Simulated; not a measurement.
# RbHgN3O6, PBE: a self-consistent calculation at fixed positions

Program: an electronic-structure code (development build), plane waves with its own PAW datasets. The cell is strained, with displaced atoms. It was generated, and needn't be a real material.

## Input

Lengths are in Å, energies in eV and positions fractional. Keys for the starting density, mixing and convergence are left out.

```yaml
crystal:
  lattice:
    - [5.368572, 0.055354, -0.029659]
    - [0.055354, 5.347079, -0.083994]
    - [-0.029659, -0.083994, 5.374952]
  atoms:
    - { symbol: Rb, position: [0.99941, 0.004944, 0.007031] }
    - { symbol: Hg, position: [0.500322, 0.50153, 0.499469] }
    - { symbol: "N", position: [0.996578, 0.485983, 0.503184] }
    - { symbol: "N", position: [0.502969, 0.001939, 0.498417] }
    - { symbol: "N", position: [0.4941, 0.490919, 0.009053] }
    - { symbol: O, position: [0.995913, 0.237918, 0.508784] }
    - { symbol: O, position: [0.006595, 0.76594, 0.503665] }
    - { symbol: O, position: [0.495873, 0.000272, 0.232044] }
    - { symbol: O, position: [0.499651, 0.999856, 0.771847] }
    - { symbol: O, position: [0.237507, 0.495744, 0.000865] }
    - { symbol: O, position: [0.763099, 0.502789, 0.002729] }
kpoints:
  mp_grid: { grid: [4, 4, 4], shift: [0.5, 0.5, 0.0] }
magnetization:
  spin_polarized: false
scf:
  occupations: { method: fermi_dirac }
  lower_state_search: "off"
hamiltonian:
  pseudopotentials: { kind: paw }
  xc: pbe
basis:
  ecutwfc: 420
```

## Result

- Free energy: -21613.7674 eV per cell, -1964.8879 eV per atom (its zero depends on the PAW datasets)
- Energy extrapolated to zero smearing: -21613.5340 eV per cell
- Valence electrons: 80
- k-points at the start of the run: 32
- Spin: not polarised

Electrons near each atom are the smooth valence density's integral over a sphere (radii in Å: Rb 1.40, Hg 1.40, N 1.02, O 0.95). The spheres may overlap, only waves up to 11 Å⁻¹ are summed, and the values aren't ionic charges.

| Atom | Electrons |
|---|---|
| Rb 1 | 7.48 |
| Hg 2 | 18.47 |
| N 3 | 5.08 |
| N 4 | 4.88 |
| N 5 | 5.02 |
| O 6 | 5.67 |
| O 7 | 5.44 |
| O 8 | 5.52 |
| O 9 | 5.47 |
| O 10 | 5.59 |
| O 11 | 5.49 |

Long-wave Fourier components of the smooth valence density, as its integral over the cell times exp(-iG·r), in electrons:

| h k l | d, Å | Re | Im |
|---|---|---|---|
| 0 0 1 | 5.373 | -13.1 | -0.27 |
| 1 0 0 | 5.367 | -13.6 | -0.13 |
| 0 1 0 | 5.344 | -13.4 | -0.73 |
| 0 1 -1 | 3.849 | 7.01 | -0.33 |
| 1 1 0 | 3.826 | 6.89 | -0.35 |
| 1 0 -1 | 3.817 | 6.39 | -0.76 |
| 1 0 1 | 3.777 | 6.19 | 0.29 |
| 1 -1 0 | 3.749 | 6.54 | 0.23 |
| 0 1 1 | 3.731 | 7.06 | -0.17 |
| 1 1 -1 | 3.162 | -2.14 | 0.97 |
| 1 -1 1 | 3.096 | -1.45 | -0.69 |
| 1 1 1 | 3.074 | -2.14 | 0.14 |
| 1 -1 -1 | 3.054 | -0.86 | 0.17 |
| 0 0 2 | 2.686 | 31.1 | -1.23 |

This state isn't known to be the ground state.
